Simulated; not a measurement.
# Ni, a composed functional: a self-consistent calculation at fixed positions

Program: an electronic-structure code (development build), plane waves with its own PAW datasets. The system is an isolated atom, molecule or cluster in a periodic box.

## Input

Lengths are in Å, energies in eV and positions fractional. Keys for the starting density, mixing and convergence are left out.

```yaml
crystal:
  lattice:
    - [11.773383, 0.0, 0.0]
    - [0.0, 9.832542, 0.0]
    - [0.0, 0.0, 8.849734]
  atoms:
    - { symbol: Ni, position: [0.503475, 0.164961, 0.843155] }
kpoints:
  mp_grid: { grid: [1, 1, 1], shift: [0.0, 0.0, 0.0] }
magnetization:
  spin_polarized: false
scf:
  occupations: { method: fermi_dirac }
  lower_state_search: "off"
hamiltonian:
  pseudopotentials: { kind: paw }
  xc: { exchange: { rpbe: 0.15, slater: 0.85 }, correlation: vwn5 }
basis:
  ecutwfc: 420
```

## Result

- Free energy: -5783.2298 eV per cell, -5783.2298 eV per atom (its zero depends on the PAW datasets)
- Energy extrapolated to zero smearing: -5782.9967 eV per cell
- Valence electrons: 18
- k-points at the start of the run: 1
- Spin: not polarised

Electrons near each atom are the smooth valence density's integral over a sphere (radii in Å: Ni 1.38). The spheres may overlap, only waves up to 11 Å⁻¹ are summed, and the values aren't ionic charges.

| Atom | Electrons |
|---|---|
| Ni 1 | 16.83 |

Long-wave Fourier components of the smooth valence density, as its integral over the cell times exp(-iG·r), in electrons:

| h k l | d, Å | Re | Im |
|---|---|---|---|
| 1 0 0 | 11.773 | -17.6 | 0.38 |
| 0 1 0 | 9.832 | 8.87 | -15.0 |
| 0 0 1 | 8.850 | 9.55 | 14.4 |
| 1 1 0 | 7.547 | -8.35 | 14.8 |
| 1 -1 0 | 7.547 | -8.99 | -14.5 |
| 1 0 1 | 7.074 | -9.65 | -13.9 |
| 1 0 -1 | 7.074 | -9.03 | 14.3 |
| 0 1 1 | 6.578 | 16.7 | -0.85 |
| 0 1 -1 | 6.578 | -7.31 | -15.1 |
| 2 0 0 | 5.887 | 16.5 | -0.72 |
| 1 1 1 | 5.742 | -16.4 | 1.20 |
| 1 1 -1 | 5.742 | 7.49 | 14.6 |
| 1 -1 1 | 5.742 | 6.84 | -14.9 |
| 1 -1 -1 | 5.742 | -16.4 | -0.48 |

This state isn't known to be the ground state.
